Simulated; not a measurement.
# Cu2Br2S2, r2SCAN0: a self-consistent calculation at fixed positions

Program: an electronic-structure code (development build), plane waves with its own PAW datasets. The cell is a known structure type with other elements put in, at an estimated volume. It was generated, and needn't be a real material.

## Input

Lengths are in Å, energies in eV and positions fractional. Keys for the starting density, mixing and convergence are left out.

```yaml
crystal:
  lattice:
    - [5.92634638, 0.0, 0.0]
    - [0.0, 4.06187795, 0.0]
    - [-0.19253466, 0.0, 8.292746]
  atoms:
    - { symbol: Cu, position: [0.049, 0.25, 0.202], spin: 1.0 }
    - { symbol: Cu, position: [0.951, 0.75, 0.798], spin: -1.0 }
    - { symbol: Br, position: [0.737, 0.25, 0.027], spin: 0.0 }
    - { symbol: Br, position: [0.263, 0.75, 0.973], spin: 0.0 }
    - { symbol: S, position: [0.351, 0.25, 0.364], spin: 0.0 }
    - { symbol: S, position: [0.649, 0.75, 0.636], spin: 0.0 }
kpoints:
  mp_grid: { grid: [3, 5, 2], shift: [0, 0, 0] }
magnetization:
  spin_polarized: true
scf:
  occupations: { method: fermi_dirac }
hamiltonian:
  pseudopotentials: { kind: paw }
  xc: r2scan0
basis:
  ecutwfc: 500
```

## Result

- Free energy: -20651.0377 eV per cell, -3441.8396 eV per atom (its zero depends on the PAW datasets)
- Energy extrapolated to zero smearing: -20651.0374 eV per cell
- Valence electrons: 64
- k-points at the start of the run: 12
- Spin: collinear
- Total spin moment of the cell: about 0.0 μB

Electrons near each atom are the smooth valence density's integral over a sphere (radii in Å: Cu 1.40, Br 1.40, S 1.32). The spheres may overlap, only waves up to 11 Å⁻¹ are summed, and the values aren't ionic charges. The spin moments are the program's own, from other spheres that don't overlap.

| Atom | Electrons | Spin moment, μB |
|---|---|---|
| Cu 1 | 18.35 | 0.30 |
| Cu 2 | 18.35 | -0.30 |
| Br 3 | 6.12 | -0.01 |
| Br 4 | 6.12 | 0.01 |
| S 5 | 4.88 | 0.87 |
| S 6 | 4.88 | -0.87 |

Long-wave Fourier components of the smooth valence density, as its integral over the cell times exp(-iG·r), in electrons:

| h k l | d, Å | Re | Im |
|---|---|---|---|
| 0 0 1 | 8.293 | 16.3 | 0.00 |
| 1 0 0 | 5.925 | 26.8 | 0.00 |
| 1 0 -1 | 4.875 | 25.3 | 0.00 |
| 1 0 1 | 4.769 | -1.16 | 0.00 |
| 0 0 2 | 4.146 | -19.4 | 0.00 |
| 0 1 1 | 3.648 | -36.3 | 0.00 |
| 0 1 -1 | 3.648 | 36.3 | 0.00 |
| 1 0 -2 | 3.435 | -26.2 | 0.00 |
| 1 0 2 | 3.361 | -22.1 | 0.00 |
| 1 1 0 | 3.350 | -7.24 | 0.00 |
| 1 -1 0 | 3.350 | 7.24 | 0.00 |
| 1 1 -1 | 3.120 | 30.7 | 0.00 |
| 1 -1 -1 | 3.120 | -30.7 | 0.00 |
| 1 1 1 | 3.092 | -18.4 | 0.00 |

This state isn't known to be the ground state.
